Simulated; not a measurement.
# FNS2Tb2, PBE +U with spin-orbit coupling: a self-consistent calculation at fixed positions

Program: an electronic-structure code (development build), plane waves with its own PAW datasets. The cell is a crystal's, with a point defect. It was generated, and needn't be a real material.

## Input

Lengths are in Å, energies in eV and positions fractional. Keys for the starting density, mixing and convergence are left out.

```yaml
crystal:
  lattice:
    - [4.0966, 0.063285, -0.083253]
    - [0.063285, 3.893193, -0.022148]
    - [-0.144896, -0.038546, 7.034445]
  atoms:
    - { symbol: F, position: [0.721546, 0.216236, 0.996544] }
    - { symbol: "N", position: [0.243015, 0.762606, 0.020119] }
    - { symbol: S, position: [0.260615, 0.298427, 0.649329] }
    - { symbol: S, position: [0.724994, 0.77803, 0.346718] }
    - { symbol: Tb, position: [0.221998, 0.241783, 0.260271], spin: 6, spin_axis: [-0.02059, -0.00548, 0.99977] }
    - { symbol: Tb, position: [0.755093, 0.769329, 0.7461], spin: 6, spin_axis: [-0.02059, -0.00548, 0.99977] }
kpoints:
  mp_grid: { grid: [5, 5, 3], shift: [0.0, 0.5, 0.5] }
magnetization:
  noncollinear: true
  spin_orbit: true
scf:
  occupations: { method: gaussian, width: 0.1051 }
hamiltonian:
  pseudopotentials: { kind: paw_fr }
  xc: pbe
  hubbard:
    sites: [{ species: Tb, l: f, u_eff: 3.54 }]
    projectors: all-electron-ortho-atomic
basis:
  ecutwfc: 420
```

## Result

- Free energy: -22912.0163 eV per cell, -3818.6694 eV per atom (its zero depends on the PAW datasets)
- Energy extrapolated to zero smearing: -22912.0108 eV per cell
- Valence electrons: 62
- k-points at the start of the run: 75
- Spin: spinor wavefunctions
- Total spin moment of the cell: about (0.3, 1.6, 1.2) μB

Electrons near each atom are the smooth valence density's integral over a sphere (radii in Å: F 0.96, N 1.02, S 1.32, Tb 1.40). The spheres may overlap, only waves up to 11 Å⁻¹ are summed, and the values aren't ionic charges. The spin moments are the program's own, under a smooth weight round each atom that overlaps its neighbours', so an atom can show some of a neighbour's spin and they needn't add up to the total.

| Atom | Electrons | Spin moment (x, y, z), μB |
|---|---|---|
| F 1 | 6.65 | -0.01, 0.07, 0.08 |
| N 2 | 4.40 | -0.12, 0.85, 1.00 |
| S 3 | 5.39 | -0.01, 0.04, 0.05 |
| S 4 | 5.38 | -0.01, 0.08, 0.09 |
| Tb 5 | 16.60 | 0.73, -3.73, -4.21 |
| Tb 6 | 16.53 | -0.29, 4.09, 4.00 |

Eigenvalues of the Hubbard occupation matrices (spin and orbital together):

- Tb 5 4f: 0.01 0.01 0.01 0.01 0.02 0.02 1.00 1.00 1.00 1.00 1.00 1.00 1.00 1.00
- Tb 6 4f: 0.00 0.01 0.01 0.01 0.02 0.02 1.00 1.00 1.00 1.00 1.00 1.00 1.00 1.00

Long-wave Fourier components of the smooth valence density, as its integral over the cell times exp(-iG·r), in electrons:

| h k l | d, Å | Re | Im |
|---|---|---|---|
| 0 0 1 | 7.030 | 3.79 | -0.52 |
| 1 0 0 | 4.093 | 1.08 | 2.09 |
| 0 1 0 | 3.892 | 3.49 | -1.98 |
| 1 0 -1 | 3.601 | 20.1 | 4.29 |
| 0 0 2 | 3.515 | -18.1 | 0.30 |
| 1 0 1 | 3.476 | -20.9 | 1.00 |
| 0 1 -1 | 3.420 | 20.9 | -1.11 |
| 0 1 1 | 3.390 | -17.4 | -1.99 |
| 1 1 0 | 2.865 | -18.3 | 2.08 |
| 1 -1 0 | 2.777 | 17.4 | 3.38 |
| 1 0 -2 | 2.722 | 0.44 | 1.93 |
| 1 1 -1 | 2.687 | 15.8 | 1.78 |
| 0 1 -2 | 2.622 | 0.47 | -3.22 |
| 1 1 1 | 2.621 | 6.32 | 1.19 |

This state isn't known to be the ground state. An open f shell has many self-consistent states, and a run often ends in a higher one.
